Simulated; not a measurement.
# Ba2YO6Bi, r2SCAN: a self-consistent calculation at fixed positions

Program: an electronic-structure code (development build), plane waves with its own PAW datasets. The cell is a known structure type with other elements put in, then strained and with its atoms displaced. It was generated, and needn't be a real material.

## Input

Lengths are in Å, energies in eV and positions fractional. Keys for the starting density, mixing and convergence are left out.

```yaml
crystal:
  lattice:
    - [-0.091598, 4.432145, 4.331679]
    - [4.323178, -0.076273, 4.316354]
    - [4.284756, 4.378397, -0.03785]
  atoms:
    - { symbol: Ba, position: [0.254662, 0.242288, 0.252088] }
    - { symbol: Ba, position: [0.753247, 0.753301, 0.755361] }
    - { symbol: "Y", position: [0.505431, 0.498064, 0.49529] }
    - { symbol: O, position: [0.760278, 0.245929, 0.247516] }
    - { symbol: O, position: [0.240291, 0.750069, 0.254395] }
    - { symbol: O, position: [0.249485, 0.743152, 0.756191] }
    - { symbol: O, position: [0.750744, 0.249711, 0.753047] }
    - { symbol: O, position: [0.252829, 0.254229, 0.746162] }
    - { symbol: O, position: [0.748074, 0.74747, 0.257255] }
    - { symbol: Bi, position: [0.995922, 0.002657, 0.011357] }
kpoints:
  mp_grid: { grid: [4, 4, 4], shift: [0.0, 0.0, 0.5] }
magnetization:
  spin_polarized: false
scf:
  occupations: { method: fermi_dirac }
  lower_state_search: "off"
hamiltonian:
  pseudopotentials: { kind: paw }
  xc: r2scan
basis:
  ecutwfc: 500
```

## Result

- Free energy: -31621.6421 eV per cell, -3162.1642 eV per atom (its zero depends on the PAW datasets)
- Energy extrapolated to zero smearing: -31621.6421 eV per cell
- Valence electrons: 82
- k-points at the start of the run: 32
- Spin: not polarised

Electrons near each atom are the smooth valence density's integral over a sphere (radii in Å: Ba 1.40, Y 1.40, O 0.95, Bi 1.40). The spheres may overlap, only waves up to 11 Å⁻¹ are summed, and the values aren't ionic charges.

| Atom | Electrons |
|---|---|
| Ba 1 | 7.29 |
| Ba 2 | 7.29 |
| Y 3 | 9.21 |
| O 4 | 5.70 |
| O 5 | 5.66 |
| O 6 | 5.64 |
| O 7 | 5.64 |
| O 8 | 5.66 |
| O 9 | 5.68 |
| Bi 10 | 12.86 |

Long-wave Fourier components of the smooth valence density, as the integral over the cell of the density times exp(-iG·r), in electrons:

| h k l | d, Å | Re | Im |
|---|---|---|---|
| 1 0 0 | 5.117 | 3.87 | 0.53 |
| 0 1 0 | 5.092 | 3.46 | -0.26 |
| 0 0 1 | 5.035 | 3.29 | -0.98 |
| 1 1 1 | 4.976 | 2.89 | -0.69 |
| 1 0 1 | 4.442 | 17.3 | -0.62 |
| 0 1 1 | 4.348 | 17.2 | -1.16 |
| 1 1 0 | 4.343 | 17.2 | 0.50 |
| 1 -1 0 | 3.154 | 11.7 | 0.17 |
| 0 1 -1 | 3.114 | 11.4 | 0.76 |
| 2 1 1 | 3.097 | 11.3 | -1.34 |
| 1 0 -1 | 3.092 | 11.2 | 0.99 |
| 1 1 2 | 3.062 | 11.0 | -1.17 |
| 1 2 1 | 3.054 | 11.0 | -0.62 |
| 1 -1 1 | 2.691 | 1.50 | -0.09 |

This state isn't known to be the ground state.
